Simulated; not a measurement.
# Dy2Te4, PBE: a self-consistent calculation at fixed positions

Program: an electronic-structure code (development build), plane waves with its own PAW datasets. The cell is a known structure type with other elements put in, at an estimated volume. It was generated, and needn't be a real material.

## Input

Lengths are in Å, energies in eV and positions fractional. Keys for the starting density, mixing and convergence are left out.

```yaml
crystal:
  lattice:
    - [0.0, 4.656337, 4.656337]
    - [4.656337, 0.0, 4.656337]
    - [4.656337, 4.656337, 0.0]
  atoms:
    - { symbol: Dy, position: [0.0, 0.0, 0.0] }
    - { symbol: Dy, position: [0.25, 0.25, 0.25] }
    - { symbol: Te, position: [0.625, 0.625, 0.625] }
    - { symbol: Te, position: [0.125, 0.625, 0.625] }
    - { symbol: Te, position: [0.625, 0.625, 0.125] }
    - { symbol: Te, position: [0.625, 0.125, 0.625] }
kpoints:
  mp_grid: { grid: [4, 4, 4], shift: [0.0, 0.0, 0.0] }
magnetization:
  spin_polarized: false
scf:
  occupations: { method: fermi_dirac, width: 0.0498 }
  lower_state_search: "off"
hamiltonian:
  pseudopotentials: { kind: paw }
  xc: pbe
basis:
  ecutwfc: 420
```

## Result

- Free energy: -49124.2241 eV per cell, -8187.3707 eV per atom (its zero depends on the PAW datasets)
- Energy extrapolated to zero smearing: -49123.8661 eV per cell
- Valence electrons: 104
- k-points at the start of the run: 8
- Spin: not polarised

Electrons near each atom are the smooth valence density's integral over a sphere (radii in Å: Dy 1.40, Te 1.40). The spheres may overlap, only waves up to 11 Å⁻¹ are summed, and the values aren't ionic charges.

| Atom | Electrons |
|---|---|
| Dy 1 | 17.77 |
| Dy 2 | 17.77 |
| Te 3 | 14.00 |
| Te 4 | 14.00 |
| Te 5 | 14.00 |
| Te 6 | 14.00 |

Long-wave Fourier components of the smooth valence density, as its integral over the cell times exp(-iG·r), in electrons:

| h k l | d, Å | Re | Im |
|---|---|---|---|
| 0 0 1 | 5.377 | -2.01 | 2.01 |
| 0 1 0 | 5.377 | -2.01 | 2.01 |
| 1 0 0 | 5.377 | -2.01 | 2.01 |
| 1 1 1 | 5.377 | -2.01 | -2.01 |
| 0 1 -1 | 3.292 | 26.8 | 0.00 |
| 1 0 -1 | 3.292 | 26.8 | 0.00 |
| 1 1 2 | 3.292 | 26.8 | 0.00 |
| 1 2 1 | 3.292 | 26.8 | 0.00 |
| 1 -1 0 | 3.292 | 26.8 | 0.00 |
| 2 1 1 | 3.292 | 26.8 | 0.00 |
| 0 1 2 | 2.808 | 24.7 | 24.7 |
| 0 2 1 | 2.808 | 24.7 | 24.7 |
| 1 0 2 | 2.808 | 24.7 | 24.7 |
| 1 1 -1 | 2.808 | 24.7 | -24.7 |

This state isn't known to be the ground state.
